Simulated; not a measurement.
# Ce2Zn4Mg2, PBE: a self-consistent calculation at fixed positions

Program: an electronic-structure code (development build), plane waves with its own PAW datasets. The cell is strained, with displaced atoms. It was generated, and needn't be a real material.

## Input

Lengths are in Å, energies in eV and positions fractional. Keys for the starting density, mixing and convergence are left out.

```yaml
crystal:
  lattice:
    - [-3.546961, 7.047386, 3.642575]
    - [3.494132, 0.019605, 3.550536]
    - [3.584559, 3.577903, -0.070822]
  atoms:
    - { symbol: Ce, position: [0.017647, 0.004109, 0.97842] }
    - { symbol: Ce, position: [0.48336, 0.539954, 0.964029] }
    - { symbol: Zn, position: [0.156174, 0.389866, 0.229085] }
    - { symbol: Zn, position: [0.633248, 0.876769, 0.271615] }
    - { symbol: Zn, position: [0.359833, 0.134027, 0.793677] }
    - { symbol: Zn, position: [0.901199, 0.618485, 0.77209] }
    - { symbol: Mg, position: [0.272544, 0.725535, 0.469209] }
    - { symbol: Mg, position: [0.765869, 0.226377, 0.497525] }
kpoints:
  mp_grid: { grid: [2, 4, 4], shift: [0.0, 0.0, 0.0] }
magnetization:
  spin_polarized: true
scf:
  occupations: { method: fermi_dirac }
hamiltonian:
  pseudopotentials: { kind: paw }
  xc: pbe
basis:
  ecutwfc: 420
```

## Result

- Free energy: -30276.2733 eV per cell, -3784.5342 eV per atom (its zero depends on the PAW datasets)
- Energy extrapolated to zero smearing: -30276.0533 eV per cell
- Valence electrons: 92
- k-points at the start of the run: 20
- Spin: collinear
- Total spin moment of the cell: about 0.0 μB

Electrons near each atom are the smooth valence density's integral over a sphere (radii in Å: Ce 1.40, Zn 1.40, Mg 1.40). The spheres may overlap, only waves up to 11 Å⁻¹ are summed, and the values aren't ionic charges. The spin moments are the program's own, from other spheres that don't overlap.

| Atom | Electrons | Spin moment, μB |
|---|---|---|
| Ce 1 | 9.36 | -0.63 |
| Ce 2 | 9.37 | 0.62 |
| Zn 3 | 11.25 | 0.00 |
| Zn 4 | 11.14 | 0.01 |
| Zn 5 | 11.28 | 0.00 |
| Zn 6 | 11.15 | -0.01 |
| Mg 7 | 8.93 | 0.00 |
| Mg 8 | 8.82 | 0.00 |

Long-wave Fourier components of the smooth valence density, as its integral over the cell times exp(-iG·r), in electrons:

| h k l | d, Å | Re | Im |
|---|---|---|---|
| 1 0 0 | 8.260 | 0.32 | -5.37 |
| 1 0 1 | 4.325 | 1.10 | -2.52 |
| 0 1 0 | 4.300 | -1.06 | 1.56 |
| 0 1 1 | 4.269 | 1.29 | -1.80 |
| 0 0 1 | 4.200 | 1.83 | 0.61 |
| 2 0 0 | 4.130 | -5.53 | 3.90 |
| 1 1 1 | 4.091 | -3.50 | -1.30 |
| 1 -1 0 | 4.060 | -1.38 | 6.41 |
| 1 1 0 | 3.607 | -9.47 | 2.81 |
| 1 -1 -1 | 3.551 | -10.2 | -8.03 |
| 2 0 1 | 3.545 | -9.08 | 9.41 |
| 1 0 -1 | 3.348 | 1.72 | -6.82 |
| 2 1 1 | 3.263 | -2.47 | -3.61 |
| 2 -1 0 | 3.219 | -1.95 | -8.54 |

This state isn't known to be the ground state. An open f shell has many self-consistent states, and a run often ends in a higher one.
